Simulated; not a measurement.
# Sc2Au2Si2, PBE: a self-consistent calculation at fixed positions

Program: an electronic-structure code (development build), plane waves with its own PAW datasets. The cell is a slab in vacuum. It was generated, and needn't be a real material.

## Input

Lengths are in Å, energies in eV and positions fractional. Keys for the starting density, mixing and convergence are left out.

```yaml
crystal:
  lattice:
    - [4.161562, 0.0, 0.0]
    - [-2.096895, -3.618114, 0.0]
    - [0.0, 0.0, 19.020062]
  atoms:
    - { symbol: Sc, position: [0.025977, 0.035637, 0.148214] }
    - { symbol: Au, position: [0.328953, 0.673663, 0.047506] }
    - { symbol: Au, position: [0.353632, 0.709918, 0.232976] }
    - { symbol: Sc, position: [0.907845, 0.971432, 0.304402] }
    - { symbol: Si, position: [0.616161, 0.308874, 0.058149] }
    - { symbol: Si, position: [0.658924, 0.35647, 0.205073] }
kpoints:
  mp_grid: { grid: [5, 5, 1], shift: [0.5, 0.0, 0.0] }
magnetization:
  spin_polarized: false
scf:
  occupations: { method: fermi_dirac }
  lower_state_search: "off"
hamiltonian:
  pseudopotentials: { kind: paw }
  xc: pbe
basis:
  ecutwfc: 420
```

## Result

- Free energy: -31842.3317 eV per cell, -5307.0553 eV per atom (its zero depends on the PAW datasets)
- Energy extrapolated to zero smearing: -31842.2582 eV per cell
- Valence electrons: 68
- k-points at the start of the run: 13
- Spin: not polarised

Electrons near each atom are the smooth valence density's integral over a sphere (radii in Å: Sc 1.40, Au 1.40, Si 1.40). The spheres may overlap, only waves up to 11 Å⁻¹ are summed, and the values aren't ionic charges.

| Atom | Electrons |
|---|---|
| Sc 1 | 9.80 |
| Au 2 | 18.05 |
| Au 3 | 18.30 |
| Sc 4 | 9.61 |
| Si 5 | 3.60 |
| Si 6 | 3.80 |

Long-wave Fourier components of the smooth valence density, as its integral over the cell times exp(-iG·r), in electrons:

| h k l | d, Å | Re | Im |
|---|---|---|---|
| 0 0 1 | 19.020 | 27.5 | -48.1 |
| 0 0 2 | 9.510 | -14.0 | -21.6 |
| 0 0 3 | 6.340 | 3.48 | 3.93 |
| 0 0 4 | 4.755 | 15.8 | -11.9 |
| 0 0 5 | 3.804 | 1.40 | -19.4 |
| 0 1 0 | 3.618 | 3.01 | 21.9 |
| 1 -1 0 | 3.615 | -3.10 | 21.9 |
| 1 0 0 | 3.601 | -3.48 | -17.4 |
| 0 1 1 | 3.554 | 9.46 | 3.55 |
| 0 1 -1 | 3.554 | -19.6 | 15.5 |
| 1 -1 1 | 3.551 | 8.19 | 8.33 |
| 1 -1 -1 | 3.551 | -21.1 | 9.99 |
| 1 0 1 | 3.538 | -15.5 | -13.0 |
| 1 0 -1 | 3.538 | 3.71 | -12.7 |

This state isn't known to be the ground state.
